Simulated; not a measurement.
# La2Hg2O6, PBE: a self-consistent calculation at fixed positions

Program: an electronic-structure code (development build), plane waves with its own PAW datasets. The cell is a known structure type with other elements put in, then strained and with its atoms displaced. It was generated, and needn't be a real material.

## Input

Lengths are in Å, energies in eV and positions fractional. Keys for the starting density, mixing and convergence are left out.

```yaml
crystal:
  lattice:
    - [3.045104, 1.730041, 4.624099]
    - [-2.961736, 1.631233, 4.607708]
    - [-0.043885, -3.289925, 4.590257]
  atoms:
    - { symbol: La, position: [0.249692, 0.247226, 0.254351] }
    - { symbol: La, position: [0.748475, 0.759457, 0.738331] }
    - { symbol: Hg, position: [0.002386, 0.990698, 0.002215] }
    - { symbol: Hg, position: [0.504567, 0.50349, 0.500846] }
    - { symbol: O, position: [0.795936, 0.710915, 0.242909] }
    - { symbol: O, position: [0.244526, 0.79646, 0.708958] }
    - { symbol: O, position: [0.701811, 0.253901, 0.79267] }
    - { symbol: O, position: [0.209864, 0.290552, 0.752022] }
    - { symbol: O, position: [0.749428, 0.204889, 0.297333] }
    - { symbol: O, position: [0.295238, 0.75157, 0.209339] }
kpoints:
  mp_grid: { grid: [4, 4, 4], shift: [0.5, 0.0, 0.0] }
magnetization:
  spin_polarized: false
scf:
  occupations: { method: fermi_dirac }
  lower_state_search: "off"
hamiltonian:
  pseudopotentials: { kind: paw }
  xc: pbe
basis:
  ecutwfc: 420
```

## Result

- Free energy: -43529.8380 eV per cell, -4352.9838 eV per atom (its zero depends on the PAW datasets)
- Energy extrapolated to zero smearing: -43529.8100 eV per cell
- Valence electrons: 98
- k-points at the start of the run: 32
- Spin: not polarised

Electrons near each atom are the smooth valence density's integral over a sphere (radii in Å: La 1.40, Hg 1.40, O 0.95). The spheres may overlap, only waves up to 11 Å⁻¹ are summed, and the values aren't ionic charges.

| Atom | Electrons |
|---|---|
| La 1 | 8.02 |
| La 2 | 8.03 |
| Hg 3 | 19.30 |
| Hg 4 | 19.29 |
| O 5 | 5.71 |
| O 6 | 5.68 |
| O 7 | 5.68 |
| O 8 | 5.66 |
| O 9 | 5.65 |
| O 10 | 5.67 |

Long-wave Fourier components of the smooth valence density, as its integral over the cell times exp(-iG·r), in electrons:

| h k l | d, Å | Re | Im |
|---|---|---|---|
| 1 0 0 | 4.897 | -0.13 | 0.14 |
| 0 1 0 | 4.756 | 0.83 | 1.27 |
| 0 0 1 | 4.660 | -0.54 | -0.10 |
| 1 1 1 | 4.607 | -0.19 | 1.35 |
| 0 1 1 | 4.144 | 28.0 | 0.35 |
| 1 0 1 | 4.083 | 28.0 | -1.36 |
| 1 1 0 | 4.054 | 27.9 | 0.38 |
| 1 -1 0 | 3.002 | 23.4 | -1.31 |
| 1 0 -1 | 2.942 | 22.6 | -0.35 |
| 2 1 1 | 2.894 | 23.5 | -0.36 |
| 0 1 -1 | 2.860 | 21.5 | 0.71 |
| 1 2 1 | 2.855 | 22.9 | -0.09 |
| 1 1 2 | 2.823 | 22.6 | 0.14 |
| 1 -1 -1 | 2.559 | -0.36 | -0.89 |

This state isn't known to be the ground state.
